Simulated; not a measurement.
# Cd2Cr4In8, a composed functional: a self-consistent calculation at fixed positions

Program: an electronic-structure code (development build), plane waves with its own PAW datasets. The cell is a slab in vacuum. It was generated, and needn't be a real material.

## Input

Lengths are in Å, energies in eV and positions fractional. Keys for the starting density, mixing and convergence are left out.

```yaml
crystal:
  lattice:
    - [7.405956, 0.0, 0.0]
    - [-0.14039, 10.41947, 0.0]
    - [0.0, 0.0, 19.29417585]
  atoms:
    - { symbol: Cd, position: [0.875314, 0.729057, 0.54481966] }
    - { symbol: Cd, position: [0.37118, 0.480632, 0.54828486] }
    - { symbol: Cr, position: [0.635154, 0.118331, 0.54296186] }
    - { symbol: Cr, position: [0.112152, 0.112981, 0.55665005] }
    - { symbol: Cr, position: [0.371554, 0.837393, 0.46330865] }
    - { symbol: Cr, position: [0.859226, 0.363465, 0.4559062] }
    - { symbol: In, position: [0.151201, 0.879866, 0.55584297] }
    - { symbol: In, position: [0.63386, 0.33716, 0.54927354] }
    - { symbol: In, position: [0.873136, 0.5821, 0.44054745] }
    - { symbol: In, position: [0.347089, 0.627582, 0.44923976] }
    - { symbol: In, position: [0.559279, 0.868693, 0.55945255] }
    - { symbol: In, position: [0.061841, 0.32607, 0.55343866] }
    - { symbol: In, position: [0.378462, 0.092747, 0.47379391] }
    - { symbol: In, position: [0.87014, 0.128113, 0.46496793] }
kpoints:
  mp_grid: { grid: [3, 2, 1], shift: [0.5, 0.0, 0.0] }
magnetization:
  spin_polarized: false
scf:
  occupations: { method: fermi_dirac, width: 0.0127 }
  lower_state_search: "off"
hamiltonian:
  pseudopotentials: { kind: paw }
  xc: { exchange: r2scan, correlation: pbesol }
efield:
  axis: 3
  dipole_correction: true
  amplitude: -0.281
basis:
  ecutwfc: 500
```

## Result

- Free energy: -75036.8040 eV per cell, -5359.7717 eV per atom (its zero depends on the PAW datasets)
- Energy extrapolated to zero smearing: -75036.7996 eV per cell
- Valence electrons: 200
- k-points at the start of the run: 4
- Spin: not polarised

Electrons near each atom are the smooth valence density's integral over a sphere (radii in Å: Cd 1.40, Cr 1.40, In 1.40). The spheres may overlap, only waves up to 11 Å⁻¹ are summed, and the values aren't ionic charges.

| Atom | Electrons |
|---|---|
| Cd 1 | 18.85 |
| Cd 2 | 18.92 |
| Cr 3 | 13.64 |
| Cr 4 | 13.47 |
| Cr 5 | 13.63 |
| Cr 6 | 13.54 |
| In 7 | 11.72 |
| In 8 | 11.85 |
| In 9 | 11.59 |
| In 10 | 11.70 |
| In 11 | 11.65 |
| In 12 | 11.79 |
| In 13 | 11.67 |
| In 14 | 11.78 |

Long-wave Fourier components of the smooth valence density, as its integral over the cell times exp(-iG·r), in electrons:

| h k l | d, Å | Re | Im |
|---|---|---|---|
| 0 0 1 | 19.294 | -188 | 16.7 |
| 0 1 0 | 10.419 | 1.58 | -4.59 |
| 0 0 2 | 9.647 | 156 | -30.1 |
| 0 1 1 | 9.168 | 1.29 | 10.7 |
| 0 1 -1 | 9.168 | -5.23 | -1.16 |
| 1 0 0 | 7.405 | 0.87 | -0.04 |
| 0 1 2 | 7.079 | -2.71 | -15.3 |
| 0 1 -2 | 7.079 | 8.80 | 4.90 |
| 1 0 1 | 6.914 | 2.02 | -0.91 |
| 1 0 -1 | 6.914 | -2.71 | 0.86 |
| 0 0 3 | 6.431 | -110 | 37.7 |
| 1 -1 0 | 6.075 | -17.7 | 1.04 |
| 1 1 0 | 5.998 | 7.87 | -14.3 |
| 1 0 2 | 5.874 | -5.06 | 1.69 |

This state isn't known to be the ground state.
